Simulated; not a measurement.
# F4La4S4, a composed functional: a self-consistent calculation at fixed positions

Program: an electronic-structure code (development build), plane waves with its own PAW datasets. The cell is a slab in vacuum. It was generated, and needn't be a real material.

## Input

Lengths are in Å, energies in eV and positions fractional. Keys for the starting density, mixing and convergence are left out.

```yaml
crystal:
  lattice:
    - [8.22122, 0.0, 0.0]
    - [0.013927, 4.137532, 0.0]
    - [0.0, 0.0, 22.86831209]
  atoms:
    - { symbol: F, position: [0.840234, 0.647564, 0.41567026] }
    - { symbol: F, position: [0.543993, 0.817177, 0.60309852] }
    - { symbol: F, position: [0.956645, 0.228311, 0.37169337] }
    - { symbol: F, position: [0.680583, 0.277103, 0.52850774] }
    - { symbol: La, position: [0.024822, 0.229035, 0.47466834] }
    - { symbol: La, position: [0.721559, 0.198258, 0.62830663] }
    - { symbol: La, position: [0.517659, 0.812888, 0.47323629] }
    - { symbol: La, position: [0.245934, 0.839498, 0.62603762] }
    - { symbol: S, position: [0.610418, 0.276797, 0.39256599] }
    - { symbol: S, position: [0.294508, 0.307313, 0.53406818] }
    - { symbol: S, position: [0.225486, 0.764747, 0.41746935] }
    - { symbol: S, position: [0.97354, 0.693177, 0.56961594] }
kpoints:
  mp_grid: { grid: [3, 4, 1], shift: [0.0, 0.5, 0.0] }
magnetization:
  spin_polarized: false
scf:
  occupations: { method: methfessel_paxton, width: 0.0138 }
  lower_state_search: "off"
hamiltonian:
  pseudopotentials: { kind: paw }
  xc: { exchange: r2scan, correlation: pbesol }
efield:
  axis: 3
  dipole_correction: true
basis:
  ecutwfc: 500
```

## Result

- Free energy: -31992.2026 eV per cell, -2666.0169 eV per atom (its zero depends on the PAW datasets)
- Energy extrapolated to zero smearing: -31992.2024 eV per cell
- Valence electrons: 96
- k-points at the start of the run: 6
- Spin: not polarised

Electrons near each atom are the smooth valence density's integral over a sphere (radii in Å: F 0.96, La 1.40, S 1.32). The spheres may overlap, only waves up to 11 Å⁻¹ are summed, and the values aren't ionic charges.

| Atom | Electrons |
|---|---|
| F 1 | 6.61 |
| F 2 | 6.77 |
| F 3 | 6.60 |
| F 4 | 6.74 |
| La 5 | 8.15 |
| La 6 | 8.11 |
| La 7 | 8.13 |
| La 8 | 8.15 |
| S 9 | 4.98 |
| S 10 | 5.48 |
| S 11 | 5.24 |
| S 12 | 5.43 |

Long-wave Fourier components of the smooth valence density, as the integral over the cell of the density times exp(-iG·r), in electrons:

| h k l | d, Å | Re | Im |
|---|---|---|---|
| 0 0 1 | 22.868 | -80.3 | 5.69 |
| 0 0 2 | 11.434 | 42.8 | -5.76 |
| 1 0 0 | 8.221 | 0.08 | 8.68 |
| 1 0 1 | 7.736 | 2.63 | -14.8 |
| 1 0 -1 | 7.736 | -1.93 | 1.17 |
| 0 0 3 | 7.623 | -4.25 | 0.53 |
| 1 0 2 | 6.675 | -4.60 | 13.9 |
| 1 0 -2 | 6.675 | 1.84 | -9.28 |
| 0 0 4 | 5.717 | -18.1 | 5.18 |
| 1 0 3 | 5.590 | 4.61 | -6.79 |
| 1 0 -3 | 5.590 | 0.14 | 11.6 |
| 1 0 4 | 4.694 | -2.52 | -2.43 |
| 1 0 -4 | 4.694 | -2.89 | -7.81 |
| 0 0 5 | 4.574 | 19.9 | -7.28 |

This state isn't known to be the ground state.
